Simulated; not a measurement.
# La, PBE: a self-consistent calculation at fixed positions

Program: an electronic-structure code (development build), plane waves with its own PAW datasets. The cell is a known structure type with other elements put in, at an estimated volume. It was generated, and needn't be a real material.

## Input

Lengths are in Å, energies in eV and positions fractional. Keys for the starting density, mixing and convergence are left out.

```yaml
crystal:
  lattice:
    - [0.0, 2.661075, 2.661075]
    - [2.661075, 0.0, 2.661075]
    - [2.661075, 2.661075, 0.0]
  atoms:
    - { symbol: La, position: [0.0, 0.0, 0.0] }
kpoints:
  mp_grid: { grid: [6, 6, 6], shift: [0.0, 0.0, 0.0] }
magnetization:
  spin_polarized: false
scf:
  occupations: { method: fermi_dirac }
  lower_state_search: "off"
hamiltonian:
  pseudopotentials: { kind: paw }
  xc: pbe
basis:
  ecutwfc: 420
```

## Result

- Free energy: -6250.1274 eV per cell, -6250.1274 eV per atom (its zero depends on the PAW datasets)
- Energy extrapolated to zero smearing: -6250.0987 eV per cell
- Valence electrons: 11
- k-points at the start of the run: 16
- Spin: not polarised

Electrons near each atom are the smooth valence density's integral over a sphere (radii in Å: La 1.40). The spheres may overlap, only waves up to 11 Å⁻¹ are summed, and the values aren't ionic charges.

| Atom | Electrons |
|---|---|
| La 1 | 8.26 |

Long-wave Fourier components of the smooth valence density, as its integral over the cell times exp(-iG·r), in electrons:

| h k l | d, Å | Re | Im |
|---|---|---|---|
| 0 0 1 | 3.073 | 4.10 | 0.00 |
| 0 1 0 | 3.073 | 4.10 | 0.00 |
| 1 0 0 | 3.073 | 4.10 | 0.00 |
| 1 1 1 | 3.073 | 4.10 | 0.00 |
| 0 1 1 | 2.661 | 3.16 | 0.00 |
| 1 0 1 | 2.661 | 3.16 | 0.00 |
| 1 1 0 | 2.661 | 3.16 | 0.00 |
| 0 1 -1 | 1.882 | 1.12 | 0.00 |
| 1 0 -1 | 1.882 | 1.12 | 0.00 |
| 1 1 2 | 1.882 | 1.12 | 0.00 |
| 1 2 1 | 1.882 | 1.12 | 0.00 |
| 1 -1 0 | 1.882 | 1.12 | 0.00 |
| 2 1 1 | 1.882 | 1.12 | 0.00 |
| 0 1 2 | 1.605 | 0.33 | 0.00 |

This state isn't known to be the ground state.
